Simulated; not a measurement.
# LaSi2B2, a composed functional +U: a self-consistent calculation at fixed positions

Program: an electronic-structure code (development build), plane waves with its own PAW datasets. The cell is a known structure type with other elements put in, at an estimated volume. It was generated, and needn't be a real material.

## Input

Lengths are in Å, energies in eV and positions fractional. Keys for the starting density, mixing and convergence are left out.

```yaml
crystal:
  lattice:
    - [0.0, 3.851576, 0.0]
    - [3.851576, 0.0, 0.0]
    - [1.925788, 1.925788, -4.831245]
  atoms:
    - { symbol: La, position: [0.0, 0.0, 0.0] }
    - { symbol: Si, position: [0.38, 0.38, 0.24] }
    - { symbol: Si, position: [0.62, 0.62, 0.76] }
    - { symbol: B, position: [0.75, 0.25, 0.5] }
    - { symbol: B, position: [0.25, 0.75, 0.5] }
kpoints:
  mp_grid: { grid: [5, 5, 4], shift: [0.5, 0.5, 0.5] }
magnetization:
  spin_polarized: false
scf:
  occupations: { method: fermi_dirac, width: 0.0215 }
  lower_state_search: "off"
hamiltonian:
  pseudopotentials: { kind: paw }
  xc:
    exchange: { pbe: { weight: 1.0, kappa: 0.558, mu: 0.17 } }
    correlation: lda
  hubbard:
    projectors: all-electron-ortho-atomic
    sites: [{ species: La, l: f, u_eff: 1.14 }]
basis:
  ecutwfc: 420
```

## Result

- Free energy: -7851.9397 eV per cell, -1570.3879 eV per atom (its zero depends on the PAW datasets)
- Energy extrapolated to zero smearing: -7851.9367 eV per cell
- Valence electrons: 25
- k-points at the start of the run: 30
- Spin: not polarised

Electrons near each atom are the smooth valence density's integral over a sphere (radii in Å: La 1.40, Si 1.40, B 1.15). The spheres may overlap, only waves up to 11 Å⁻¹ are summed, and the values aren't ionic charges.

| Atom | Electrons |
|---|---|
| La 1 | 8.47 |
| Si 2 | 3.74 |
| Si 3 | 3.74 |
| B 4 | 2.60 |
| B 5 | 2.60 |

Eigenvalues of the Hubbard occupation matrices (for one spin):

- La 1 4f: 0.01 0.01 0.01 0.02 0.03 0.03 0.03

Long-wave Fourier components of the smooth valence density, as its integral over the cell times exp(-iG·r), in electrons:

| h k l | d, Å | Re | Im |
|---|---|---|---|
| 0 0 1 | 4.831 | 3.13 | 0.00 |
| 0 1 0 | 3.578 | 2.83 | 0.00 |
| 0 1 1 | 3.578 | 2.83 | 0.00 |
| 1 0 0 | 3.578 | 2.83 | 0.00 |
| 1 0 1 | 3.578 | 2.83 | 0.00 |
| 1 1 1 | 2.724 | 2.57 | 0.00 |
| 1 -1 0 | 2.724 | 2.57 | 0.00 |
| 0 1 2 | 2.471 | 3.34 | 0.00 |
| 0 1 -1 | 2.471 | 3.35 | 0.00 |
| 1 0 2 | 2.471 | 3.34 | 0.00 |
| 1 0 -1 | 2.471 | 3.35 | 0.00 |
| 0 0 2 | 2.416 | 3.30 | 0.00 |
| 1 1 0 | 2.373 | 4.22 | 0.00 |
| 1 1 2 | 2.373 | 4.24 | 0.00 |

This state isn't known to be the ground state.
